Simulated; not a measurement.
# Hg2Co4Pr2, PBE: a self-consistent calculation at fixed positions

Program: an electronic-structure code (development build), plane waves with its own PAW datasets. The cell is a known structure type with other elements put in, then strained and with its atoms displaced. It was generated, and needn't be a real material.

## Input

Lengths are in Å, energies in eV and positions fractional. Keys for the starting density, mixing and convergence are left out.

```yaml
crystal:
  lattice:
    - [5.169834, -0.099873, -0.084483]
    - [-0.080419, 4.218474, 0.012402]
    - [-0.115426, 0.021043, 7.344834]
  atoms:
    - { symbol: Hg, position: [0.239128, 0.041959, 0.858999] }
    - { symbol: Hg, position: [0.755175, 0.98717, 0.111055] }
    - { symbol: Co, position: [0.971348, 0.482073, 0.993087] }
    - { symbol: Co, position: [0.488067, 0.534112, 0.004269] }
    - { symbol: Co, position: [0.246426, 0.529444, 0.690089] }
    - { symbol: Co, position: [0.756381, 0.527414, 0.297795] }
    - { symbol: Pr, position: [0.244594, 0.991661, 0.319008] }
    - { symbol: Pr, position: [0.732351, 0.994004, 0.705996] }
kpoints:
  mp_grid: { grid: [4, 4, 3], shift: [0.0, 0.0, 0.0] }
magnetization:
  spin_polarized: false
scf:
  occupations: { method: fermi_dirac }
  lower_state_search: "off"
hamiltonian:
  pseudopotentials: { kind: paw }
  xc: pbe
basis:
  ecutwfc: 420
```

## Result

- Free energy: -61996.1895 eV per cell, -7749.5237 eV per atom (its zero depends on the PAW datasets)
- Energy extrapolated to zero smearing: -61995.6432 eV per cell
- Valence electrons: 134
- k-points at the start of the run: 26
- Spin: not polarised

Electrons near each atom are the smooth valence density's integral over a sphere (radii in Å: Hg 1.40, Co 1.39, Pr 1.40). The spheres may overlap, only waves up to 11 Å⁻¹ are summed, and the values aren't ionic charges.

| Atom | Electrons |
|---|---|
| Hg 1 | 19.01 |
| Hg 2 | 19.05 |
| Co 3 | 16.72 |
| Co 4 | 16.74 |
| Co 5 | 16.56 |
| Co 6 | 16.53 |
| Pr 7 | 10.32 |
| Pr 8 | 10.45 |

Long-wave Fourier components of the smooth valence density, as its integral over the cell times exp(-iG·r), in electrons:

| h k l | d, Å | Re | Im |
|---|---|---|---|
| 0 0 1 | 7.342 | 39.5 | 2.90 |
| 1 0 0 | 5.165 | 1.73 | 1.57 |
| 1 0 -1 | 4.289 | -33.3 | 5.82 |
| 0 1 0 | 4.216 | -10.4 | 4.59 |
| 1 0 1 | 4.162 | 34.5 | 5.96 |
| 0 0 2 | 3.671 | -5.09 | 0.46 |
| 0 1 1 | 3.664 | 0.53 | 0.10 |
| 0 1 -1 | 3.648 | -7.02 | -4.07 |
| 1 -1 0 | 3.329 | 3.86 | 3.41 |
| 1 1 0 | 3.207 | -3.75 | -5.30 |
| 1 -1 -1 | 3.060 | 20.6 | 7.84 |
| 1 0 -2 | 3.038 | -16.3 | 0.92 |
| 1 -1 1 | 3.005 | -12.8 | 1.85 |
| 1 1 -1 | 2.956 | 14.4 | -4.59 |

This state isn't known to be the ground state.
